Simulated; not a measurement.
# C2K2, r2SCAN: a self-consistent calculation at fixed positions

Program: an electronic-structure code (development build), plane waves with its own PAW datasets. The cell is strained, with displaced atoms. It was generated, and needn't be a real material.

## Input

Lengths are in Å, energies in eV and positions fractional. Keys for the starting density, mixing and convergence are left out.

```yaml
crystal:
  lattice:
    - [3.642798, 2.302497, 0.108802]
    - [3.639836, -2.297612, 0.079486]
    - [0.839007, -2.348429, -7.473341]
  atoms:
    - { symbol: C, position: [0.273406, 0.497993, 0.734194] }
    - { symbol: C, position: [0.710818, 0.563064, 0.240353] }
    - { symbol: K, position: [0.982113, 0.035206, 0.996928] }
    - { symbol: K, position: [0.498207, 0.962771, 0.502556] }
kpoints:
  mp_grid: { grid: [5, 5, 3], shift: [0.0, 0.0, 0.5] }
magnetization:
  spin_polarized: false
scf:
  occupations: { method: fermi_dirac }
  lower_state_search: "off"
hamiltonian:
  pseudopotentials: { kind: paw }
  xc: r2scan
basis:
  ecutwfc: 500
```

## Result

- Free energy: -3576.5294 eV per cell, -894.1324 eV per atom (its zero depends on the PAW datasets)
- Energy extrapolated to zero smearing: -3576.3506 eV per cell
- Valence electrons: 26
- k-points at the start of the run: 38
- Spin: not polarised

Electrons near each atom are the smooth valence density's integral over a sphere (radii in Å: C 1.06, K 1.40). The spheres may overlap, only waves up to 11 Å⁻¹ are summed, and the values aren't ionic charges.

| Atom | Electrons |
|---|---|
| C 1 | 3.04 |
| C 2 | 3.03 |
| K 3 | 7.82 |
| K 4 | 7.83 |

Long-wave Fourier components of the smooth valence density, as its integral over the cell times exp(-iG·r), in electrons:

| h k l | d, Å | Re | Im |
|---|---|---|---|
| 0 0 1 | 7.478 | -0.15 | 0.27 |
| 0 1 1 | 3.809 | 1.28 | -2.66 |
| 1 0 0 | 3.797 | -1.16 | 0.55 |
| 0 0 2 | 3.739 | 6.46 | -0.84 |
| 1 0 -1 | 3.732 | 6.49 | 0.88 |
| 0 1 0 | 3.705 | 6.27 | 1.10 |
| 1 1 0 | 3.629 | 0.10 | -2.05 |
| 1 1 1 | 3.381 | 5.93 | 1.09 |
| 1 1 -1 | 3.159 | 14.9 | -0.36 |
| 0 1 2 | 3.151 | 14.8 | -0.05 |
| 1 0 1 | 3.121 | 14.9 | 1.26 |
| 1 0 -2 | 3.015 | 1.00 | 0.05 |
| 0 1 -1 | 2.981 | -0.74 | -2.21 |
| 1 1 2 | 2.724 | 0.27 | -1.29 |

This state isn't known to be the ground state.
